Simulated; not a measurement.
# Li3GdBi2, PBE: a self-consistent calculation at fixed positions

Program: an electronic-structure code (development build), plane waves with its own PAW datasets. The cell is strained, with displaced atoms. It was generated, and needn't be a real material.

## Input

Lengths are in Å, energies in eV and positions fractional. Keys for the starting density, mixing and convergence are left out.

```yaml
crystal:
  lattice:
    - [4.572666, -0.155691, -0.004534]
    - [-2.421165, 4.1868, 0.047989]
    - [-0.007193, 0.083763, 7.448787]
  atoms:
    - { symbol: Li, position: [0.315019, 0.655619, 0.635129] }
    - { symbol: Li, position: [0.683957, 0.359622, 0.356948] }
    - { symbol: Li, position: [0.990584, 0.982809, 0.516518] }
    - { symbol: Gd, position: [0.0136, 0.992832, 0.99134] }
    - { symbol: Bi, position: [0.340269, 0.677557, 0.256222] }
    - { symbol: Bi, position: [0.670246, 0.336476, 0.762181] }
kpoints:
  mp_grid: { grid: [5, 5, 3], shift: [0.0, 0.5, 0.5] }
magnetization:
  spin_polarized: true
scf:
  occupations: { method: fermi_dirac, width: 0.0331 }
hamiltonian:
  pseudopotentials: { kind: paw }
  xc: pbe
basis:
  ecutwfc: 420
```

## Result

- Free energy: -34743.3786 eV per cell, -5790.5631 eV per atom (its zero depends on the PAW datasets)
- Energy extrapolated to zero smearing: -34743.3766 eV per cell
- Valence electrons: 57
- k-points at the start of the run: 38
- Spin: collinear
- Total spin moment of the cell: about 7.0 μB

Electrons near each atom are the smooth valence density's integral over a sphere (radii in Å: Li 1.40, Gd 1.40, Bi 1.40). The spheres may overlap, only waves up to 11 Å⁻¹ are summed, and the values aren't ionic charges. The spin moments are the program's own, from other spheres that don't overlap.

| Atom | Electrons | Spin moment, μB |
|---|---|---|
| Li 1 | 2.77 | 0.00 |
| Li 2 | 2.75 | -0.01 |
| Li 3 | 2.51 | 0.00 |
| Gd 4 | 15.64 | 6.91 |
| Bi 5 | 13.01 | -0.01 |
| Bi 6 | 13.05 | -0.01 |

Long-wave Fourier components of the smooth valence density, as its integral over the cell times exp(-iG·r), in electrons:

| h k l | d, Å | Re | Im |
|---|---|---|---|
| 0 0 1 | 7.447 | 10.5 | 1.01 |
| 1 -1 0 | 4.107 | 2.03 | -2.02 |
| 0 1 0 | 4.101 | 2.38 | 1.39 |
| 1 0 0 | 3.880 | 2.59 | -0.62 |
| 0 0 2 | 3.724 | -5.99 | 3.12 |
| 0 1 1 | 3.627 | 25.5 | -0.50 |
| 1 -1 -1 | 3.615 | -2.75 | -3.36 |
| 1 -1 1 | 3.579 | 24.4 | -1.46 |
| 0 1 -1 | 3.559 | -2.73 | -1.06 |
| 1 0 1 | 3.455 | -2.37 | 1.28 |
| 1 0 -1 | 3.428 | 23.0 | -1.50 |
| 0 1 2 | 2.788 | 21.9 | 0.17 |
| 1 -1 -2 | 2.775 | 15.2 | -1.16 |
| 1 -1 2 | 2.743 | 22.2 | -1.07 |

This state isn't known to be the ground state.
